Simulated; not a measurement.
# Ag4Ir8, revPBE: a self-consistent calculation at fixed positions

Program: an electronic-structure code (development build), plane waves with its own PAW datasets. The cell is a known structure type with other elements put in, at an estimated volume. It was generated, and needn't be a real material.

## Input

Lengths are in Å, energies in eV and positions fractional. Keys for the starting density, mixing and convergence are left out.

```yaml
crystal:
  lattice:
    - [5.393338, 0.0, 0.0]
    - [0.0, 5.878132, 0.0]
    - [0.0, 0.0, 6.180066]
  atoms:
    - { symbol: Ag, position: [0.0, 0.0, 0.0] }
    - { symbol: Ag, position: [0.5, 0.0, 0.5] }
    - { symbol: Ag, position: [0.5, 0.5, 0.0] }
    - { symbol: Ag, position: [0.0, 0.5, 0.5] }
    - { symbol: Ir, position: [0.1847, 0.1941, 0.3708] }
    - { symbol: Ir, position: [0.3153, 0.8059, 0.8708] }
    - { symbol: Ir, position: [0.6847, 0.3059, 0.6292] }
    - { symbol: Ir, position: [0.8153, 0.6941, 0.1292] }
    - { symbol: Ir, position: [0.8153, 0.8059, 0.6292] }
    - { symbol: Ir, position: [0.6847, 0.1941, 0.1292] }
    - { symbol: Ir, position: [0.3153, 0.6941, 0.3708] }
    - { symbol: Ir, position: [0.1847, 0.3059, 0.8708] }
kpoints:
  mp_grid: { grid: [4, 3, 3], shift: [0.0, 0.5, 0.5] }
magnetization:
  spin_polarized: false
scf:
  occupations: { method: fermi_dirac }
  lower_state_search: "off"
hamiltonian:
  pseudopotentials: { kind: paw }
  xc: revpbe
basis:
  ecutwfc: 420
```

## Result

- Free energy: -125906.0889 eV per cell, -10492.1741 eV per atom (its zero depends on the PAW datasets)
- Energy extrapolated to zero smearing: -125905.8082 eV per cell
- Valence electrons: 212
- k-points at the start of the run: 12
- Spin: not polarised

Electrons near each atom are the smooth valence density's integral over a sphere (radii in Å: Ag 1.40, Ir 1.40). The spheres may overlap, only waves up to 11 Å⁻¹ are summed, and the values aren't ionic charges.

| Atom | Electrons |
|---|---|
| Ag 1 | 19.72 |
| Ag 2 | 19.72 |
| Ag 3 | 19.72 |
| Ag 4 | 19.72 |
| Ir 5 | 16.22 |
| Ir 6 | 16.22 |
| Ir 7 | 16.22 |
| Ir 8 | 16.22 |
| Ir 9 | 16.22 |
| Ir 10 | 16.22 |
| Ir 11 | 16.22 |
| Ir 12 | 16.22 |

Long-wave Fourier components of the smooth valence density, as its integral over the cell times exp(-iG·r), in electrons:

| h k l | d, Å | Re | Im |
|---|---|---|---|
| 1 1 1 | 3.343 | 45.6 | 0.00 |
| 1 1 -1 | 3.343 | 45.6 | 0.00 |
| 1 -1 1 | 3.343 | 45.6 | 0.00 |
| 1 -1 -1 | 3.343 | 45.6 | 0.00 |
| 0 0 2 | 3.090 | 47.0 | 0.00 |
| 0 2 0 | 2.939 | -10.1 | 0.00 |
| 2 0 0 | 2.697 | -2.41 | 0.00 |
| 1 0 2 | 2.681 | 64.4 | 0.00 |
| 1 0 -2 | 2.681 | -64.4 | 0.00 |
| 0 2 1 | 2.654 | -32.5 | 0.00 |
| 0 2 -1 | 2.654 | 32.5 | 0.00 |
| 2 1 0 | 2.451 | -43.1 | 0.00 |
| 2 -1 0 | 2.451 | 43.1 | 0.00 |
| 1 1 2 | 2.439 | 23.3 | 0.00 |

This state isn't known to be the ground state.
